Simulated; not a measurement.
# Fe4C4O12, PBE +U: a self-consistent calculation at fixed positions

Program: an electronic-structure code (development build), plane waves with its own PAW datasets. The cell matches entry 9015555 of the Crystallography Open Database, at 1.045 times its volume per atom.

## Input

Lengths are in Å, energies in eV and positions fractional. Keys for the starting density, mixing and convergence are left out.

```yaml
crystal:
  lattice:
    - [2.21557519, -1.2791687, 8.64515715]
    - [-2.21557519, 1.27915856, 4.32257858]
    - [2.21557519, 3.83748582, 0.0]
  atoms:
    - { symbol: Fe, position: [0.0, 0.0, 0.0] }
    - { symbol: Fe, position: [0.5, 0.0, 0.5] }
    - { symbol: Fe, position: [0.0, 0.5, 0.5] }
    - { symbol: Fe, position: [0.5, 0.5, 0.0] }
    - { symbol: C, position: [0.25, 0.25, 0.0] }
    - { symbol: C, position: [0.75, 0.25, 0.5] }
    - { symbol: C, position: [0.25, 0.75, 0.5] }
    - { symbol: C, position: [0.75, 0.75, 0.0] }
    - { symbol: O, position: [0.3942, 0.9616, 0.1442] }
    - { symbol: O, position: [0.8942, 0.9616, 0.6442] }
    - { symbol: O, position: [0.1058, 0.5384, 0.1442] }
    - { symbol: O, position: [0.6058, 0.5384, 0.6442] }
    - { symbol: O, position: [0.25, 0.25, 0.7116] }
    - { symbol: O, position: [0.75, 0.25, 0.2116] }
    - { symbol: O, position: [0.1058, 0.0384, 0.3558] }
    - { symbol: O, position: [0.6058, 0.0384, 0.8558] }
    - { symbol: O, position: [0.3942, 0.4616, 0.3558] }
    - { symbol: O, position: [0.8942, 0.4616, 0.8558] }
    - { symbol: O, position: [0.25, 0.75, 0.7884] }
    - { symbol: O, position: [0.75, 0.75, 0.2884] }
kpoints:
  mp_grid: { grid: [3, 5, 4], shift: [0.0, 0.5, 0.0] }
magnetization:
  spin_polarized: true
scf:
  occupations: { method: fermi_dirac, width: 0.0153 }
hamiltonian:
  pseudopotentials: { kind: paw }
  xc: pbe
  hubbard:
    projectors: all-electron-ortho-atomic
    sites: [{ species: Fe, l: d, u_eff: 5.65 }]
basis:
  ecutwfc: 420
```

## Result

- Free energy: -25715.2511 eV per cell, -1285.7626 eV per atom (its zero depends on the PAW datasets)
- Energy extrapolated to zero smearing: -25715.2511 eV per cell
- Valence electrons: 152
- k-points at the start of the run: 31 (the crystal's symmetry wasn't imposed)
- Spin: collinear
- Total spin moment of the cell: about 0.0 μB

Electrons near each atom are the smooth valence density's integral over a sphere (radii in Å: Fe 1.40, C 1.06, O 0.95). The spheres may overlap, only waves up to 11 Å⁻¹ are summed, and the values aren't ionic charges. The spin moments are the program's own, from other spheres that don't overlap.

| Atom | Electrons | Spin moment, μB |
|---|---|---|
| Fe 1 | 16.80 | -3.25 |
| Fe 2 | 16.80 | -3.25 |
| Fe 3 | 16.80 | 3.25 |
| Fe 4 | 16.80 | 3.25 |
| C 5 | 6.10 | 0.00 |
| C 6 | 6.10 | 0.00 |
| C 7 | 6.10 | 0.00 |
| C 8 | 6.10 | 0.00 |
| O 9 | 6.13 | 0.00 |
| O 10 | 6.13 | 0.00 |
| O 11 | 6.13 | 0.00 |
| O 12 | 6.13 | 0.00 |
| O 13 | 6.13 | 0.00 |
| O 14 | 6.13 | 0.00 |
| O 15 | 6.13 | 0.00 |
| O 16 | 6.13 | 0.00 |
| O 17 | 6.13 | 0.00 |
| O 18 | 6.13 | 0.00 |
| O 19 | 6.13 | 0.00 |
| O 20 | 6.13 | 0.00 |

Long-wave Fourier components of the smooth valence density, as its integral over the cell times exp(-iG·r), in electrons:

| h k l | d, Å | Re | Im |
|---|---|---|---|
| 1 0 1 | 3.680 | 0.07 | 0.00 |
| 1 0 -1 | 3.680 | -0.07 | 0.00 |
| 1 1 -1 | 3.302 | 28.9 | 0.00 |
| 2 0 0 | 3.302 | 29.2 | 0.00 |
| 1 1 1 | 3.302 | 28.9 | 0.00 |
| 3 1 -1 | 2.477 | 55.1 | 0.00 |
| 2 2 0 | 2.477 | 54.6 | 0.00 |
| 3 1 1 | 2.477 | 55.1 | 0.00 |
| 1 -1 1 | 2.216 | 23.4 | 0.00 |
| 1 -1 -1 | 2.216 | 23.4 | 0.00 |
| 0 0 2 | 2.216 | 23.1 | 0.00 |
| 4 2 0 | 2.161 | -9.19 | 0.00 |
| 3 2 -1 | 2.149 | -0.13 | 0.00 |
| 3 2 1 | 2.149 | 0.13 | 0.00 |

This state isn't known to be the ground state.
